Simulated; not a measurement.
# Lu2Ge4C4, PBEsol: a self-consistent calculation at fixed positions

Program: an electronic-structure code (development build), plane waves with its own PAW datasets. The cell is a known structure type with other elements put in, at an estimated volume. It was generated, and needn't be a real material.

## Input

Lengths are in Å, energies in eV and positions fractional. Keys for the starting density, mixing and convergence are left out.

```yaml
crystal:
  lattice:
    - [5.980642, 0.0, 0.0]
    - [0.0, 5.980642, 0.0]
    - [0.0, 0.0, 3.87429]
  atoms:
    - { symbol: Lu, position: [0.0, 0.0, 0.0] }
    - { symbol: Lu, position: [0.5, 0.5, 0.0] }
    - { symbol: Ge, position: [0.3629, 0.8629, 0.5] }
    - { symbol: Ge, position: [0.1371, 0.3629, 0.5] }
    - { symbol: Ge, position: [0.6371, 0.1371, 0.5] }
    - { symbol: Ge, position: [0.8629, 0.6371, 0.5] }
    - { symbol: C, position: [0.1618, 0.6618, 0.5] }
    - { symbol: C, position: [0.3382, 0.1618, 0.5] }
    - { symbol: C, position: [0.8382, 0.3382, 0.5] }
    - { symbol: C, position: [0.6618, 0.8382, 0.5] }
kpoints:
  mp_grid: { grid: [3, 3, 5], shift: [0.5, 0.5, 0.5] }
magnetization:
  spin_polarized: false
scf:
  occupations: { method: fermi_dirac }
  lower_state_search: "off"
hamiltonian:
  pseudopotentials: { kind: paw }
  xc: pbesol
total_charge: -1
basis:
  ecutwfc: 420
```

## Result

- Free energy: -47194.8490 eV per cell, -4719.4849 eV per atom (its zero depends on the PAW datasets)
- Energy extrapolated to zero smearing: -47194.7672 eV per cell
- Valence electrons: 123
- k-points at the start of the run: 9
- Spin: not polarised

Electrons near each atom are the smooth valence density's integral over a sphere (radii in Å: Lu 1.40, Ge 1.40, C 1.06). The spheres may overlap, only waves up to 11 Å⁻¹ are summed, and the values aren't ionic charges.

| Atom | Electrons |
|---|---|
| Lu 1 | 23.02 |
| Lu 2 | 23.02 |
| Ge 3 | 14.77 |
| Ge 4 | 14.77 |
| Ge 5 | 14.77 |
| Ge 6 | 14.77 |
| C 7 | 4.42 |
| C 8 | 4.42 |
| C 9 | 4.42 |
| C 10 | 4.42 |

Long-wave Fourier components of the smooth valence density, as its integral over the cell times exp(-iG·r), in electrons:

| h k l | d, Å | Re | Im |
|---|---|---|---|
| 1 1 0 | 4.229 | 17.6 | 0.00 |
| 1 -1 0 | 4.229 | 17.6 | 0.00 |
| 0 0 1 | 3.874 | -16.4 | 0.00 |
| 0 2 0 | 2.990 | 24.1 | 0.00 |
| 2 0 0 | 2.990 | 24.1 | 0.00 |
| 1 1 1 | 2.857 | 51.7 | 0.00 |
| 1 1 -1 | 2.857 | 51.7 | 0.00 |
| 1 -1 1 | 2.857 | 51.7 | 0.00 |
| 1 -1 -1 | 2.857 | 51.7 | 0.00 |
| 1 2 0 | 2.675 | 20.6 | 0.00 |
| 1 -2 0 | 2.675 | -20.6 | 0.00 |
| 2 1 0 | 2.675 | -20.6 | 0.00 |
| 2 -1 0 | 2.675 | 20.6 | 0.00 |
| 0 2 1 | 2.367 | 37.4 | 0.00 |

This state isn't known to be the ground state.
